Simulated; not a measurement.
# Ir2Li2Ga4, r2SCAN with spin-orbit coupling: a self-consistent calculation at fixed positions

Program: an electronic-structure code (development build), plane waves with its own PAW datasets. The cell is strained, with displaced atoms. It was generated, and needn't be a real material.

## Input

Lengths are in Å, energies in eV and positions fractional. Keys for the starting density, mixing and convergence are left out.

```yaml
crystal:
  lattice:
    - [-2.785091, 5.836655, 3.012519]
    - [2.892584, 0.115199, 2.889614]
    - [2.979605, 3.001496, 0.028178]
  atoms:
    - { symbol: Ir, position: [0.026288, 0.996579, 0.986892] }
    - { symbol: Ir, position: [0.518887, 0.51633, 0.985215] }
    - { symbol: Li, position: [0.270703, 0.786676, 0.530246] }
    - { symbol: Li, position: [0.780969, 0.271875, 0.432937] }
    - { symbol: Ga, position: [0.095676, 0.412474, 0.231943] }
    - { symbol: Ga, position: [0.62742, 0.825093, 0.265476] }
    - { symbol: Ga, position: [0.355635, 0.067965, 0.766569] }
    - { symbol: Ga, position: [0.881641, 0.661009, 0.688507] }
kpoints:
  mp_grid: { grid: [3, 5, 5], shift: [0.0, 0.5, 0.0] }
magnetization:
  noncollinear: true
  spin_orbit: true
scf:
  occupations: { method: fermi_dirac }
hamiltonian:
  pseudopotentials: { kind: paw_fr }
  xc: r2scan
basis:
  ecutwfc: 500
```

## Result

- Free energy: -39410.2362 eV per cell, -4926.2795 eV per atom (its zero depends on the PAW datasets)
- Energy extrapolated to zero smearing: -39410.1996 eV per cell
- Valence electrons: 92
- k-points at the start of the run: 38
- Spin: spinor wavefunctions, with every site's spin moment under 0.01 μB

Electrons near each atom are the smooth valence density's integral over a sphere (radii in Å: Ir 1.40, Li 1.40, Ga 1.40). The spheres may overlap, only waves up to 11 Å⁻¹ are summed, and the values aren't ionic charges.

| Atom | Electrons |
|---|---|
| Ir 1 | 16.74 |
| Ir 2 | 16.37 |
| Li 3 | 3.58 |
| Li 4 | 3.57 |
| Ga 5 | 12.90 |
| Ga 6 | 12.51 |
| Ga 7 | 12.81 |
| Ga 8 | 12.58 |

Long-wave Fourier components of the smooth valence density, as its integral over the cell times exp(-iG·r), in electrons:

| h k l | d, Å | Re | Im |
|---|---|---|---|
| 1 0 0 | 6.717 | 3.01 | -0.24 |
| 0 1 1 | 3.552 | -0.06 | 4.43 |
| 1 0 1 | 3.547 | 2.40 | -5.98 |
| 0 1 0 | 3.451 | 0.08 | 9.28 |
| 1 1 1 | 3.441 | 21.0 | -0.74 |
| 0 0 1 | 3.398 | 16.0 | 0.86 |
| 2 0 0 | 3.358 | 19.2 | -4.65 |
| 1 -1 0 | 3.265 | 16.3 | -3.23 |
| 2 0 1 | 2.928 | -11.6 | -11.6 |
| 1 -1 -1 | 2.906 | -12.4 | -1.67 |
| 1 1 0 | 2.905 | -11.4 | -8.81 |
| 2 1 1 | 2.732 | -1.13 | -3.10 |
| 1 0 -1 | 2.691 | -5.38 | -3.48 |
| 2 -1 0 | 2.600 | -5.39 | 4.37 |

This state isn't known to be the ground state.
